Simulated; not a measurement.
# K2Cu2Ir2S6, a composed functional: a self-consistent calculation at fixed positions

Program: an electronic-structure code (development build), plane waves with its own PAW datasets. The cell is a known structure type with other elements put in, at an estimated volume. It was generated, and needn't be a real material.

## Input

Lengths are in Å, energies in eV and positions fractional. Keys for the starting density, mixing and convergence are left out.

```yaml
crystal:
  lattice:
    - [3.820794, 0.0, 0.0]
    - [1.910397, -6.684653, 0.0]
    - [0.0, 0.0, -9.870256]
  atoms:
    - { symbol: K, position: [0.7428, 0.5144, 0.75] }
    - { symbol: K, position: [0.2572, 0.4856, 0.25] }
    - { symbol: Cu, position: [0.46573, 0.06854, 0.75] }
    - { symbol: Cu, position: [0.53427, 0.93146, 0.25] }
    - { symbol: Ir, position: [0.0, 0.0, 0.0] }
    - { symbol: Ir, position: [0.0, 0.0, 0.5] }
    - { symbol: S, position: [0.06312, 0.87376, 0.75] }
    - { symbol: S, position: [0.93688, 0.12624, 0.25] }
    - { symbol: S, position: [0.37473, 0.25054, 0.93989] }
    - { symbol: S, position: [0.62527, 0.74946, 0.43989] }
    - { symbol: S, position: [0.62527, 0.74946, 0.06011] }
    - { symbol: S, position: [0.37473, 0.25054, 0.56011] }
kpoints:
  mp_grid: { grid: [5, 3, 2], shift: [0.5, 0.5, 0.5] }
magnetization:
  spin_polarized: false
scf:
  occupations: { method: gaussian, width: 0.1233 }
  lower_state_search: "off"
hamiltonian:
  pseudopotentials: { kind: paw }
  xc:
    exchange: { pbe: { weight: 1.0, kappa: 0.937, mu: 0.2443 } }
    correlation: lyp
basis:
  ecutwfc: 420
```

## Result

- Free energy: -45754.1229 eV per cell, -3812.8436 eV per atom (its zero depends on the PAW datasets)
- Energy extrapolated to zero smearing: -45754.0703 eV per cell
- Valence electrons: 126
- k-points at the start of the run: 8
- Spin: not polarised

Electrons near each atom are the smooth valence density's integral over a sphere (radii in Å: K 1.40, Cu 1.40, Ir 1.40, S 1.32). The spheres may overlap, only waves up to 11 Å⁻¹ are summed, and the values aren't ionic charges.

| Atom | Electrons |
|---|---|
| K 1 | 7.86 |
| K 2 | 7.86 |
| Cu 3 | 18.87 |
| Cu 4 | 18.87 |
| Ir 5 | 15.64 |
| Ir 6 | 15.64 |
| S 7 | 5.39 |
| S 8 | 5.39 |
| S 9 | 5.31 |
| S 10 | 5.31 |
| S 11 | 5.31 |
| S 12 | 5.31 |

Long-wave Fourier components of the smooth valence density, as its integral over the cell times exp(-iG·r), in electrons:

| h k l | d, Å | Re | Im |
|---|---|---|---|
| 0 1 0 | 6.685 | 54.2 | 0.00 |
| 0 1 1 | 5.535 | 13.4 | 0.00 |
| 0 1 -1 | 5.535 | -13.4 | 0.00 |
| 0 0 2 | 4.935 | -16.3 | 0.00 |
| 0 1 2 | 3.970 | 2.27 | 0.00 |
| 0 1 -2 | 3.970 | 2.27 | 0.00 |
| 1 0 0 | 3.674 | -11.3 | 0.00 |
| 1 1 0 | 3.674 | -11.3 | 0.00 |
| 1 0 1 | 3.443 | 1.23 | 0.00 |
| 1 0 -1 | 3.443 | -1.23 | 0.00 |
| 1 1 1 | 3.443 | -1.23 | 0.00 |
| 1 1 -1 | 3.443 | 1.23 | 0.00 |
| 0 2 0 | 3.342 | 39.7 | 0.00 |
| 0 2 1 | 3.166 | 18.8 | 0.00 |

This state isn't known to be the ground state.
